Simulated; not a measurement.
# O7Cu2Cr4, r2SCAN: a self-consistent calculation at fixed positions

Program: an electronic-structure code (development build), plane waves with its own PAW datasets. The cell is a crystal's, with a point defect. It was generated, and needn't be a real material.

## Input

Lengths are in Å, energies in eV and positions fractional. Keys for the starting density, mixing and convergence are left out.

```yaml
crystal:
  lattice:
    - [-3.05545, 2.943719, 3.950552]
    - [3.106697, -3.059966, 4.080586]
    - [3.016779, 3.021295, -4.0408]
  atoms:
    - { symbol: O, position: [0.077056, 0.342499, 0.272019] }
    - { symbol: O, position: [0.640889, 0.914929, 0.764527] }
    - { symbol: O, position: [0.156981, 0.852193, 0.730344] }
    - { symbol: O, position: [0.171092, 0.857783, 0.247871] }
    - { symbol: O, position: [0.121881, 0.337769, 0.775491] }
    - { symbol: O, position: [0.644092, 0.831795, 0.282695] }
    - { symbol: O, position: [0.603432, 0.365521, 0.210349] }
    - { symbol: Cu, position: [0.002653, 0.028429, 0.974259], spin: 1.0 }
    - { symbol: Cu, position: [0.755932, 0.240942, 0.501827], spin: 1.0 }
    - { symbol: Cr, position: [0.389855, 0.620071, 0.759621], spin: 3.0 }
    - { symbol: Cr, position: [0.365242, 0.157384, 0.732339], spin: -3.0 }
    - { symbol: Cr, position: [0.888647, 0.642055, 0.231853], spin: 3.0 }
    - { symbol: Cr, position: [0.366177, 0.630598, 0.278819], spin: -3.0 }
kpoints:
  mp_grid: { grid: [4, 4, 4], shift: [0.5, 0.5, 0.0] }
magnetization:
  spin_polarized: true
scf:
  occupations: { method: fermi_dirac }
hamiltonian:
  pseudopotentials: { kind: paw }
  xc: r2scan
total_charge: 1
basis:
  ecutwfc: 500
```

## Result

- Free energy: -30783.1978 eV per cell, -2367.9383 eV per atom (its zero depends on the PAW datasets)
- Energy extrapolated to zero smearing: -30783.1240 eV per cell
- Valence electrons: 135
- k-points at the start of the run: 32
- Spin: collinear
- Total spin moment of the cell: about 2.8 μB

Electrons near each atom are the smooth valence density's integral over a sphere (radii in Å: O 0.95, Cu 1.40, Cr 1.40). The spheres may overlap, only waves up to 11 Å⁻¹ are summed, and the values aren't ionic charges. The spin moments are the program's own, from other spheres that don't overlap.

| Atom | Electrons | Spin moment, μB |
|---|---|---|
| O 1 | 5.73 | 0.07 |
| O 2 | 5.73 | 0.10 |
| O 3 | 5.66 | 0.10 |
| O 4 | 5.75 | 0.03 |
| O 5 | 5.75 | 0.07 |
| O 6 | 5.71 | 0.06 |
| O 7 | 5.63 | 0.07 |
| Cu 8 | 19.77 | 0.61 |
| Cu 9 | 18.76 | 0.52 |
| Cr 10 | 13.14 | 2.59 |
| Cr 11 | 13.52 | -2.18 |
| Cr 12 | 13.53 | 2.37 |
| Cr 13 | 13.78 | -2.13 |

Long-wave Fourier components of the smooth valence density, as its integral over the cell times exp(-iG·r), in electrons:

| h k l | d, Å | Re | Im |
|---|---|---|---|
| 0 1 0 | 4.898 | 4.79 | -1.18 |
| 0 1 -1 | 4.856 | -4.21 | -8.52 |
| 1 0 -1 | 4.839 | -1.34 | -2.12 |
| 1 0 0 | 4.721 | 5.16 | -4.39 |
| 1 -1 0 | 4.299 | 1.75 | 9.77 |
| 0 0 1 | 4.245 | -1.26 | -2.12 |
| 1 1 -1 | 4.014 | 0.75 | -0.25 |
| 1 -1 -1 | 3.061 | 34.1 | -6.64 |
| 1 -1 1 | 2.981 | 23.0 | 4.01 |
| 0 2 -1 | 2.979 | 23.7 | -8.01 |
| 1 1 -2 | 2.935 | 28.0 | -6.65 |
| 1 1 0 | 2.899 | 24.9 | -2.39 |
| 2 0 -1 | 2.891 | 32.0 | -2.50 |
| 1 -2 0 | 2.611 | 17.1 | -17.2 |

This state isn't known to be the ground state.
